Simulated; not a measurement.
# Ho2Sc4, PBE: a self-consistent calculation at fixed positions

Program: an electronic-structure code (development build), plane waves with its own PAW datasets. The cell is a known structure type with other elements put in, at an estimated volume. It was generated, and needn't be a real material.

## Input

Lengths are in Å, energies in eV and positions fractional. Keys for the starting density, mixing and convergence are left out.

```yaml
crystal:
  lattice:
    - [0.0, 4.03420712, 4.03420712]
    - [4.03420712, 0.0, 4.03420712]
    - [4.03420712, 4.03420712, 0.0]
  atoms:
    - { symbol: Ho, position: [0.0, 0.0, 0.0], spin: 4, spin_axis: [0.70711, 0.70711, 0.0] }
    - { symbol: Ho, position: [0.25, 0.25, 0.25], spin: -4, spin_axis: [0.70711, 0.70711, 0.0] }
    - { symbol: Sc, position: [0.625, 0.625, 0.625] }
    - { symbol: Sc, position: [0.125, 0.625, 0.625] }
    - { symbol: Sc, position: [0.625, 0.625, 0.125] }
    - { symbol: Sc, position: [0.625, 0.125, 0.625] }
kpoints:
  mp_grid: { grid: [4, 4, 4], shift: [0.0, 0.0, 0.0] }
magnetization:
  noncollinear: true
  spin_orbit: false
scf:
  occupations: { method: cold, width: 0.013 }
hamiltonian:
  pseudopotentials: { kind: paw }
  xc: pbe
basis:
  ecutwfc: 420
```

## Result

- Free energy: -31178.2948 eV per cell, -5196.3825 eV per atom (its zero depends on the PAW datasets)
- Energy extrapolated to zero smearing: -31178.2950 eV per cell
- Valence electrons: 86
- k-points at the start of the run: 8
- Spin: spinor wavefunctions
- Total spin moment of the cell: about (0.0, 0.0, 0.0) μB

Electrons near each atom are the smooth valence density's integral over a sphere (radii in Å: Ho 1.40, Sc 1.40). The spheres may overlap, only waves up to 11 Å⁻¹ are summed, and the values aren't ionic charges. The spin moments are the program's own, under a smooth weight round each atom that overlaps its neighbours', so an atom can show some of a neighbour's spin and they needn't add up to the total.

| Atom | Electrons | Spin moment (x, y, z), μB |
|---|---|---|
| Ho 1 | 18.98 | 2.49, 2.49, 0.00 |
| Ho 2 | 18.98 | -2.49, -2.49, 0.00 |
| Sc 3 | 9.86 | 0.00, 0.00, 0.00 |
| Sc 4 | 9.86 | 0.00, 0.00, 0.00 |
| Sc 5 | 9.86 | 0.00, 0.00, 0.00 |
| Sc 6 | 9.86 | 0.00, 0.00, 0.00 |

Long-wave Fourier components of the smooth valence density, as its integral over the cell times exp(-iG·r), in electrons:

| h k l | d, Å | Re | Im |
|---|---|---|---|
| 0 0 1 | 4.658 | 4.98 | -4.98 |
| 0 1 0 | 4.658 | 4.98 | -4.98 |
| 1 0 0 | 4.658 | 4.98 | -4.98 |
| 1 1 1 | 4.658 | 4.98 | 4.98 |
| 0 1 -1 | 2.853 | 26.2 | 0.00 |
| 1 0 -1 | 2.853 | 26.2 | 0.00 |
| 1 1 2 | 2.853 | 26.2 | 0.00 |
| 1 2 1 | 2.853 | 26.2 | 0.00 |
| 1 -1 0 | 2.853 | 26.2 | 0.00 |
| 2 1 1 | 2.853 | 26.2 | 0.00 |
| 0 1 2 | 2.433 | 18.8 | 18.8 |
| 0 2 1 | 2.433 | 18.8 | 18.8 |
| 1 0 2 | 2.433 | 18.8 | 18.8 |
| 1 1 -1 | 2.433 | 18.8 | -18.8 |

This state isn't known to be the ground state. An open f shell has many self-consistent states, and a run often ends in a higher one.
